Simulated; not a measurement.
# Fe2Rb2S4, a composed functional: a self-consistent calculation at fixed positions

Program: an electronic-structure code (development build), plane waves with its own PAW datasets. The cell matches entry 1008339 of the Crystallography Open Database, at 1.028 times its volume per atom.

## Input

Lengths are in Å, energies in eV and positions fractional. Keys for the starting density, mixing and convergence are left out.

```yaml
crystal:
  lattice:
    - [3.64480473, 5.91656312, 0.0]
    - [3.64480473, -5.91656312, 0.0]
    - [2.05286827, 0.0, -5.08103844]
  atoms:
    - { symbol: Fe, position: [0.9976, 0.0024, 0.75] }
    - { symbol: Fe, position: [0.0024, 0.9976, 0.25] }
    - { symbol: Rb, position: [0.3553, 0.6447, 0.75] }
    - { symbol: Rb, position: [0.6447, 0.3553, 0.25] }
    - { symbol: S, position: [0.2966, 0.0844, 0.9019] }
    - { symbol: S, position: [0.9156, 0.7034, 0.5981] }
    - { symbol: S, position: [0.7034, 0.9156, 0.0981] }
    - { symbol: S, position: [0.0844, 0.2966, 0.4019] }
kpoints:
  mp_grid: { grid: [3, 3, 4], shift: [0.0, 0.0, 0.5] }
magnetization:
  spin_polarized: false
scf:
  occupations: { method: fermi_dirac }
  lower_state_search: "off"
hamiltonian:
  pseudopotentials: { kind: paw }
  xc: { exchange: { rpw86: 0.5, pbe: 0.5 }, correlation: vwn5 }
basis:
  ecutwfc: 420
```

## Result

- Free energy: -19410.3137 eV per cell, -2426.2892 eV per atom (its zero depends on the PAW datasets)
- Energy extrapolated to zero smearing: -19410.1551 eV per cell
- Valence electrons: 74
- k-points at the start of the run: 12
- Spin: not polarised

Electrons near each atom are the smooth valence density's integral over a sphere (radii in Å: Fe 1.40, Rb 1.40, S 1.32). The spheres may overlap, only waves up to 11 Å⁻¹ are summed, and the values aren't ionic charges.

| Atom | Electrons |
|---|---|
| Fe 1 | 15.89 |
| Fe 2 | 15.89 |
| Rb 3 | 7.45 |
| Rb 4 | 7.45 |
| S 5 | 5.35 |
| S 6 | 5.35 |
| S 7 | 5.35 |
| S 8 | 5.35 |

Long-wave Fourier components of the smooth valence density, as its integral over the cell times exp(-iG·r), in electrons:

| h k l | d, Å | Re | Im |
|---|---|---|---|
| 1 -1 0 | 5.917 | 30.1 | 0.00 |
| 0 1 0 | 5.869 | 25.9 | 0.00 |
| 1 0 0 | 5.869 | 25.9 | 0.00 |
| 0 1 1 | 4.665 | -3.41 | 0.00 |
| 1 0 1 | 4.665 | 3.41 | 0.00 |
| 1 -1 1 | 3.855 | -2.89 | 0.00 |
| 1 -1 -1 | 3.855 | 2.89 | 0.00 |
| 1 -2 0 | 3.407 | 31.1 | 0.00 |
| 2 -1 0 | 3.407 | 31.1 | 0.00 |
| 1 1 0 | 3.379 | 24.6 | 0.00 |
| 0 1 -1 | 3.341 | 14.7 | 0.00 |
| 1 0 -1 | 3.341 | -14.7 | 0.00 |
| 1 -2 -1 | 3.115 | 3.15 | 0.00 |
| 2 -1 1 | 3.115 | -3.15 | 0.00 |

This state isn't known to be the ground state.
